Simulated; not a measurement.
# As4Pd4S4, PBE: a self-consistent calculation at fixed positions

Program: an electronic-structure code (development build), plane waves with its own PAW datasets. The cell is a crystal's, with a point defect. It was generated, and needn't be a real material.

## Input

Lengths are in Å, energies in eV and positions fractional. Keys for the starting density, mixing and convergence are left out.

```yaml
crystal:
  lattice:
    - [5.833035, -0.102046, 0.024352]
    - [-0.102046, 5.707892, 0.039092]
    - [0.024352, 0.039092, 5.679957]
  atoms:
    - { symbol: As, position: [0.977429, 0.998656, 0.97776] }
    - { symbol: Pd, position: [0.490318, 0.02336, 0.469265] }
    - { symbol: Pd, position: [0.505275, 0.515214, 0.984763] }
    - { symbol: Pd, position: [0.004455, 0.524847, 0.496388] }
    - { symbol: As, position: [0.657764, 0.640349, 0.629666] }
    - { symbol: Pd, position: [0.916725, 0.397881, 0.124259] }
    - { symbol: As, position: [0.126177, 0.892437, 0.388397] }
    - { symbol: As, position: [0.387277, 0.145197, 0.873787] }
    - { symbol: S, position: [0.40366, 0.424193, 0.382815] }
    - { symbol: S, position: [0.087374, 0.589205, 0.864484] }
    - { symbol: S, position: [0.886115, 0.10539, 0.614036] }
    - { symbol: S, position: [0.587657, 0.929337, 0.114305] }
kpoints:
  mp_grid: { grid: [3, 3, 3], shift: [0.5, 0.0, 0.0] }
magnetization:
  spin_polarized: false
scf:
  occupations: { method: fermi_dirac }
  lower_state_search: "off"
hamiltonian:
  pseudopotentials: { kind: paw }
  xc: pbe
basis:
  ecutwfc: 420
```

## Result

- Free energy: -50921.6097 eV per cell, -4243.4675 eV per atom (its zero depends on the PAW datasets)
- Energy extrapolated to zero smearing: -50921.5092 eV per cell
- Valence electrons: 156
- k-points at the start of the run: 14
- Spin: not polarised

Electrons near each atom are the smooth valence density's integral over a sphere (radii in Å: As 1.40, Pd 1.40, S 1.32). The spheres may overlap, only waves up to 11 Å⁻¹ are summed, and the values aren't ionic charges.

| Atom | Electrons |
|---|---|
| As 1 | 14.38 |
| Pd 2 | 17.86 |
| Pd 3 | 17.71 |
| Pd 4 | 18.08 |
| As 5 | 14.42 |
| Pd 6 | 17.82 |
| As 7 | 14.50 |
| As 8 | 14.41 |
| S 9 | 5.47 |
| S 10 | 5.85 |
| S 11 | 5.57 |
| S 12 | 5.72 |

Long-wave Fourier components of the smooth valence density, as the integral over the cell of the density times exp(-iG·r), in electrons:

| h k l | d, Å | Re | Im |
|---|---|---|---|
| 1 0 0 | 5.830 | 2.64 | 2.35 |
| 0 1 0 | 5.705 | -5.55 | -0.24 |
| 0 0 1 | 5.679 | -1.51 | -0.32 |
| 1 -1 0 | 4.152 | -3.81 | -18.2 |
| 1 0 1 | 4.086 | -5.23 | -11.3 |
| 0 1 1 | 4.053 | -7.87 | -18.4 |
| 1 0 -1 | 4.050 | 0.59 | 16.3 |
| 1 1 0 | 4.007 | -10.9 | -12.1 |
| 0 1 -1 | 3.997 | -4.43 | -16.7 |
| 1 -1 -1 | 3.358 | 23.1 | -10.4 |
| 1 -1 1 | 3.345 | 26.7 | 26.8 |
| 1 1 1 | 3.299 | 21.1 | -7.89 |
| 1 1 -1 | 3.250 | 26.7 | 3.53 |
| 2 0 0 | 2.915 | 50.0 | 3.83 |

This state isn't known to be the ground state.
